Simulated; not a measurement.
# ScNa4P2, Hartree-Fock: a self-consistent calculation at fixed positions

Program: an electronic-structure code (development build), plane waves with its own PAW datasets. The cell is a known structure type with other elements put in, then strained and with its atoms displaced. It was generated, and needn't be a real material.

## Input

Lengths are in Å, energies in eV and positions fractional. Keys for the starting density, mixing and convergence are left out.

```yaml
crystal:
  lattice:
    - [2.688254, 4.813997, -0.10653]
    - [-2.64392, 4.788401, -0.062387]
    - [-2.72859, 1.43319, 8.593485]
  atoms:
    - { symbol: Sc, position: [0.006638, 0.991566, 0.998925] }
    - { symbol: Na, position: [0.379174, 0.223202, 0.178478] }
    - { symbol: Na, position: [0.606899, 0.769391, 0.819736] }
    - { symbol: P, position: [0.09692, 0.813965, 0.270756] }
    - { symbol: P, position: [0.919596, 0.168093, 0.734229] }
    - { symbol: Na, position: [0.227216, 0.567686, 0.626806] }
    - { symbol: Na, position: [0.777978, 0.430757, 0.37553] }
kpoints:
  mp_grid: { grid: [3, 3, 1], shift: [0, 0, 0] }
magnetization:
  spin_polarized: false
scf:
  occupations: { method: fermi_dirac }
hamiltonian:
  pseudopotentials: { kind: paw }
  xc: hf
basis:
  ecutwfc: 420
```

## Result

The hybrid ran on the mesh above. Its free energy and density were then corrected to a 4×4×2 mesh, by adding the change that a PBE run showed between the two meshes.

- Free energy: -9509.8981 eV per cell, -1358.5569 eV per atom (its zero depends on the PAW datasets)
- Valence electrons: 57
- k-points at the start of the run: 5
- Spin: not polarised

Electrons near each atom are the smooth valence density's integral over a sphere (radii in Å: Sc 1.40, Na 1.40, P 1.39). The spheres may overlap, only waves up to 11 Å⁻¹ are summed, and the values aren't ionic charges.

| Atom | Electrons |
|---|---|
| Sc 1 | 9.47 |
| Na 2 | 8.20 |
| Na 3 | 8.21 |
| P 4 | 4.48 |
| P 5 | 4.53 |
| Na 6 | 8.16 |
| Na 7 | 8.15 |

Long-wave Fourier components of the smooth valence density, as its integral over the cell times exp(-iG·r), in electrons:

| h k l | d, Å | Re | Im |
|---|---|---|---|
| 0 0 1 | 8.595 | 4.17 | 0.20 |
| 1 1 0 | 4.748 | 7.13 | -0.71 |
| 1 0 0 | 4.578 | 5.15 | -1.20 |
| 0 1 1 | 4.567 | 6.58 | 0.35 |
| 1 1 1 | 4.446 | 1.74 | 0.64 |
| 1 0 -1 | 4.443 | 2.68 | -0.24 |
| 0 1 0 | 4.373 | -0.70 | 0.56 |
| 0 0 2 | 4.297 | -8.51 | 0.22 |
| 1 1 -1 | 3.916 | -2.36 | -0.90 |
| 0 1 2 | 3.762 | -2.64 | -0.10 |
| 1 0 1 | 3.731 | -0.94 | -0.85 |
| 1 0 -2 | 3.521 | 29.9 | 0.14 |
| 0 1 -1 | 3.456 | 28.7 | 0.37 |
| 1 1 2 | 3.453 | 29.5 | 1.02 |

This state isn't known to be the ground state.
